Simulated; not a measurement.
# Sn4Nb10Si2, a composed functional: a self-consistent calculation at fixed positions

Program: an electronic-structure code (development build), plane waves with its own PAW datasets. The cell is strained, with displaced atoms. It was generated, and needn't be a real material.

## Input

Lengths are in Å, energies in eV and positions fractional. Keys for the starting density, mixing and convergence are left out.

```yaml
crystal:
  lattice:
    - [0.108297, -0.048437, 5.135672]
    - [5.400553, -5.439201, 2.728612]
    - [5.228687, 5.375632, -2.506432]
  atoms:
    - { symbol: Sn, position: [0.649204, 0.511124, 0.838803] }
    - { symbol: Sn, position: [0.179368, 0.165152, 0.492456] }
    - { symbol: Sn, position: [0.319393, 0.503693, 0.165038] }
    - { symbol: Sn, position: [0.847684, 0.829113, 0.501017] }
    - { symbol: Nb, position: [0.219167, 0.842264, 0.283021] }
    - { symbol: Nb, position: [0.054552, 0.712964, 0.8507] }
    - { symbol: Nb, position: [0.783305, 0.134153, 0.739365] }
    - { symbol: Nb, position: [0.925355, 0.285733, 0.15364] }
    - { symbol: Nb, position: [0.291103, 0.268726, 0.849495] }
    - { symbol: Nb, position: [0.44361, 0.857052, 0.713341] }
    - { symbol: Nb, position: [0.714022, 0.718057, 0.163173] }
    - { symbol: Nb, position: [0.562764, 0.144353, 0.269667] }
    - { symbol: Nb, position: [0.761133, 0.496663, 0.495128] }
    - { symbol: Nb, position: [0.24045, 0.505762, 0.499256] }
    - { symbol: Si, position: [0.24159, 0.995672, 0.992566] }
    - { symbol: Si, position: [0.744088, 0.001508, 0.999528] }
kpoints:
  mp_grid: { grid: [4, 3, 3], shift: [0.5, 0.0, 0.0] }
magnetization:
  spin_polarized: false
scf:
  occupations: { method: fermi_dirac }
  lower_state_search: "off"
hamiltonian:
  pseudopotentials: { kind: paw }
  xc: { exchange: pbe, correlation: none }
basis:
  ecutwfc: 420
```

## Result

- Free energy: -69988.3759 eV per cell, -4374.2735 eV per atom (its zero depends on the PAW datasets)
- Energy extrapolated to zero smearing: -69988.2157 eV per cell
- Valence electrons: 194
- k-points at the start of the run: 18
- Spin: not polarised

Electrons near each atom are the smooth valence density's integral over a sphere (radii in Å: Sn 1.40, Nb 1.40, Si 1.40). The spheres may overlap, only waves up to 11 Å⁻¹ are summed, and the values aren't ionic charges.

| Atom | Electrons |
|---|---|
| Sn 1 | 12.59 |
| Sn 2 | 12.66 |
| Sn 3 | 12.67 |
| Sn 4 | 12.71 |
| Nb 5 | 11.38 |
| Nb 6 | 11.37 |
| Nb 7 | 11.43 |
| Nb 8 | 11.35 |
| Nb 9 | 11.38 |
| Nb 10 | 11.36 |
| Nb 11 | 11.40 |
| Nb 12 | 11.36 |
| Nb 13 | 11.56 |
| Nb 14 | 11.61 |
| Si 15 | 3.81 |
| Si 16 | 3.91 |

Long-wave Fourier components of the smooth valence density, as its integral over the cell times exp(-iG·r), in electrons:

| h k l | d, Å | Re | Im |
|---|---|---|---|
| 0 1 0 | 7.604 | -9.89 | 2.45 |
| 0 0 1 | 7.518 | -9.72 | -1.61 |
| 0 1 -1 | 5.382 | -5.19 | -4.95 |
| 0 1 1 | 5.311 | -5.57 | 0.03 |
| 1 1 0 | 4.698 | -3.57 | 2.41 |
| 1 1 -1 | 4.665 | 4.43 | 1.67 |
| 1 0 0 | 4.600 | 0.17 | -0.48 |
| 1 0 -1 | 4.547 | -1.51 | 3.57 |
| 0 2 0 | 3.802 | -9.71 | -4.53 |
| 0 0 2 | 3.759 | -13.1 | 3.09 |
| 1 2 0 | 3.582 | -11.2 | 2.06 |
| 1 2 -1 | 3.578 | 10.5 | -0.93 |
| 1 1 1 | 3.534 | 10.5 | 0.46 |
| 1 0 1 | 3.502 | -12.2 | 0.66 |

This state isn't known to be the ground state.
